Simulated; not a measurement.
# Ca6As6, a composed functional: a self-consistent calculation at fixed positions

Program: an electronic-structure code (development build), plane waves with its own PAW datasets. The cell is strained, with displaced atoms. It was generated, and needn't be a real material.

## Input

Lengths are in Å, energies in eV and positions fractional. Keys for the starting density, mixing and convergence are left out.

```yaml
crystal:
  lattice:
    - [7.938933, 0.03913, -0.075093]
    - [-3.935579, 6.677646, 0.074511]
    - [-0.056583, 0.032162, 5.840136]
  atoms:
    - { symbol: Ca, position: [0.619083, 0.986949, 0.521937] }
    - { symbol: Ca, position: [0.366918, 0.351623, 0.488374] }
    - { symbol: Ca, position: [0.013115, 0.629831, 0.496582] }
    - { symbol: As, position: [0.990019, 0.990391, 0.287416] }
    - { symbol: As, position: [0.974971, 0.963463, 0.666735] }
    - { symbol: As, position: [0.297179, 0.633049, 0.217136] }
    - { symbol: As, position: [0.337461, 0.682154, 0.793831] }
    - { symbol: As, position: [0.689659, 0.363648, 0.214418] }
    - { symbol: As, position: [0.66764, 0.352153, 0.765184] }
    - { symbol: Ca, position: [0.306343, 0.017328, 0.031788] }
    - { symbol: Ca, position: [0.689126, 0.685765, 0.011902] }
    - { symbol: Ca, position: [0.03138, 0.313421, 0.026376] }
kpoints:
  mp_grid: { grid: [3, 3, 3], shift: [0.5, 0.0, 0.5] }
magnetization:
  spin_polarized: false
scf:
  occupations: { method: fermi_dirac }
  lower_state_search: "off"
hamiltonian:
  pseudopotentials: { kind: paw }
  xc: { exchange: slater, correlation: lyp }
basis:
  ecutwfc: 420
```

## Result

- Free energy: -38946.5618 eV per cell, -3245.5468 eV per atom (its zero depends on the PAW datasets)
- Energy extrapolated to zero smearing: -38946.5129 eV per cell
- Valence electrons: 150
- k-points at the start of the run: 14
- Spin: not polarised

Electrons near each atom are the smooth valence density's integral over a sphere (radii in Å: Ca 1.40, As 1.40). The spheres may overlap, only waves up to 11 Å⁻¹ are summed, and the values aren't ionic charges.

| Atom | Electrons |
|---|---|
| Ca 1 | 8.46 |
| Ca 2 | 8.48 |
| Ca 3 | 8.55 |
| As 4 | 14.35 |
| As 5 | 14.25 |
| As 6 | 14.21 |
| As 7 | 14.13 |
| As 8 | 14.10 |
| As 9 | 14.06 |
| Ca 10 | 8.46 |
| Ca 11 | 8.55 |
| Ca 12 | 8.58 |

Long-wave Fourier components of the smooth valence density, as the integral over the cell of the density times exp(-iG·r), in electrons:

| h k l | d, Å | Re | Im |
|---|---|---|---|
| 1 0 0 | 6.859 | 2.98 | -0.09 |
| 1 -1 0 | 6.798 | 2.01 | -2.98 |
| 0 1 0 | 6.697 | -5.72 | 4.40 |
| 0 0 1 | 5.839 | 0.66 | -4.55 |
| 1 -1 -1 | 4.479 | -7.54 | 4.35 |
| 1 0 -1 | 4.470 | -4.21 | 3.69 |
| 0 1 1 | 4.426 | -14.8 | 2.45 |
| 1 0 1 | 4.422 | -12.3 | -9.91 |
| 1 -1 1 | 4.382 | -5.92 | -0.09 |
| 0 1 -1 | 4.377 | -6.76 | -3.30 |
| 2 -1 0 | 3.969 | 51.5 | 6.77 |
| 1 1 0 | 3.908 | 44.8 | 3.77 |
| 1 -2 0 | 3.874 | 51.6 | 2.20 |
| 2 0 0 | 3.429 | -3.74 | -0.12 |

This state isn't known to be the ground state.
